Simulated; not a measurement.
# Sn2Li5, HSE06: a self-consistent calculation at fixed positions

Program: an electronic-structure code (development build), plane waves with its own PAW datasets. The cell matches entry 7221114 of the Crystallography Open Database, at 1.039 times its volume per atom.

## Input

Lengths are in Å, energies in eV and positions fractional. Keys for the starting density, mixing and convergence are left out.

```yaml
crystal:
  lattice:
    - [2.400634, 4.15802, 0.0]
    - [-2.400634, 4.15802, 0.0]
    - [0.0, -2.772013, 6.69544]
  atoms:
    - { symbol: Sn, position: [0.0727, 0.0727, 0.2181] }
    - { symbol: Sn, position: [0.9273, 0.9273, 0.7819] }
    - { symbol: Li, position: [0.5, 0.5, 0.5] }
    - { symbol: Li, position: [0.21, 0.21, 0.63] }
    - { symbol: Li, position: [0.79, 0.79, 0.37] }
    - { symbol: Li, position: [0.352, 0.352, 0.056] }
    - { symbol: Li, position: [0.648, 0.648, 0.944] }
kpoints:
  mp_grid: { grid: [3, 3, 2], shift: [0, 0, 0] }
magnetization:
  spin_polarized: false
scf:
  occupations: { method: fermi_dirac }
hamiltonian:
  pseudopotentials: { kind: paw }
  xc: hse06
basis:
  ecutwfc: 420
```

## Result

The hybrid ran on the mesh above. Its free energy and density were then corrected to a 5×5×3 mesh, by adding the change that a PBE run showed between the two meshes.

- Free energy: -13083.4305 eV per cell, -1869.0615 eV per atom (its zero depends on the PAW datasets)
- Valence electrons: 43
- k-points at the start of the run: 8
- Spin: not polarised

Electrons near each atom are the smooth valence density's integral over a sphere (radii in Å: Sn 1.40, Li 1.40). The spheres may overlap, only waves up to 11 Å⁻¹ are summed, and the values aren't ionic charges.

| Atom | Electrons |
|---|---|
| Sn 1 | 12.25 |
| Sn 2 | 12.25 |
| Li 3 | 2.48 |
| Li 4 | 2.68 |
| Li 5 | 2.68 |
| Li 6 | 2.59 |
| Li 7 | 2.59 |

Long-wave Fourier components of the smooth valence density, as its integral over the cell times exp(-iG·r), in electrons:

| h k l | d, Å | Re | Im |
|---|---|---|---|
| 0 0 1 | 6.695 | 3.63 | 0.00 |
| 0 1 0 | 4.072 | 14.6 | 0.00 |
| 1 0 0 | 4.072 | 14.6 | 0.00 |
| 1 1 -1 | 4.072 | 14.6 | 0.00 |
| 1 1 0 | 3.842 | 9.19 | 0.00 |
| 0 1 -1 | 3.842 | 9.18 | 0.00 |
| 1 0 -1 | 3.842 | 9.18 | 0.00 |
| 0 0 2 | 3.348 | -12.0 | 0.00 |
| 0 1 1 | 3.203 | -3.65 | 0.00 |
| 1 0 1 | 3.203 | -3.65 | 0.00 |
| 1 1 -2 | 3.203 | -3.67 | 0.00 |
| 1 1 1 | 2.889 | -8.42 | 0.00 |
| 0 1 -2 | 2.889 | -8.40 | 0.00 |
| 1 0 -2 | 2.889 | -8.40 | 0.00 |

This state isn't known to be the ground state.
